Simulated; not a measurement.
# MoCl6K2, ωPBEh: a self-consistent calculation at fixed positions

Program: an electronic-structure code (development build), plane waves with its own PAW datasets. The cell is strained, with displaced atoms. It was generated, and needn't be a real material.

## Input

Lengths are in Å, energies in eV and positions fractional. Keys for the starting density, mixing and convergence are left out.

```yaml
crystal:
  lattice:
    - [-0.014537, 4.807531, 4.81388]
    - [4.79526, -0.003603, 4.802946]
    - [4.809375, 4.810711, -0.017718]
  atoms:
    - { symbol: Mo, position: [0.996463, 0.996073, 0.003146] }
    - { symbol: Cl, position: [0.760568, 0.24285, 0.230216] }
    - { symbol: Cl, position: [0.231128, 0.763488, 0.237603] }
    - { symbol: Cl, position: [0.246265, 0.761707, 0.763486] }
    - { symbol: Cl, position: [0.763628, 0.232715, 0.773161] }
    - { symbol: Cl, position: [0.23383, 0.241601, 0.767544] }
    - { symbol: Cl, position: [0.76662, 0.767612, 0.231463] }
    - { symbol: K, position: [0.242264, 0.249498, 0.259357] }
    - { symbol: K, position: [0.750916, 0.749694, 0.749471] }
kpoints:
  mp_grid: { grid: [2, 2, 2], shift: [0, 0, 0] }
magnetization:
  spin_polarized: false
scf:
  occupations: { method: gaussian, width: 0.0321 }
hamiltonian:
  pseudopotentials: { kind: paw }
  xc: wpbeh
basis:
  ecutwfc: 420
```

## Result

The hybrid ran on the mesh above. Its free energy and density were then corrected to a 3×3×3 mesh, by adding the change that a PBE run showed between the two meshes.

- Free energy: -14531.9906 eV per cell, -1614.6656 eV per atom (its zero depends on the PAW datasets)
- Valence electrons: 74
- k-points at the start of the run: 8
- Spin: not polarised

Electrons near each atom are the smooth valence density's integral over a sphere (radii in Å: Mo 1.40, Cl 1.28, K 1.40). The spheres may overlap, only waves up to 11 Å⁻¹ are summed, and the values aren't ionic charges.

| Atom | Electrons |
|---|---|
| Mo 1 | 13.11 |
| Cl 2 | 6.34 |
| Cl 3 | 6.35 |
| Cl 4 | 6.34 |
| Cl 5 | 6.37 |
| Cl 6 | 6.32 |
| Cl 7 | 6.38 |
| K 8 | 7.80 |
| K 9 | 7.80 |

Long-wave Fourier components of the smooth valence density, as its integral over the cell times exp(-iG·r), in electrons:

| h k l | d, Å | Re | Im |
|---|---|---|---|
| 0 0 1 | 5.571 | 14.7 | -0.20 |
| 1 0 0 | 5.566 | 14.6 | 0.22 |
| 0 1 0 | 5.549 | 14.0 | 0.21 |
| 1 1 1 | 5.543 | 14.9 | 0.20 |
| 1 1 0 | 4.817 | 8.03 | 0.42 |
| 1 0 1 | 4.811 | 8.09 | 0.29 |
| 0 1 1 | 4.809 | 7.92 | -0.17 |
| 1 0 -1 | 3.414 | 11.7 | 1.72 |
| 0 1 -1 | 3.406 | 11.6 | 0.34 |
| 2 1 1 | 3.402 | 11.8 | 0.47 |
| 1 -1 0 | 3.401 | 11.4 | 0.44 |
| 1 1 2 | 3.401 | 11.9 | -0.20 |
| 1 2 1 | 3.393 | 11.4 | 1.20 |
| 1 1 -1 | 2.910 | 7.23 | 0.63 |

This state isn't known to be the ground state.
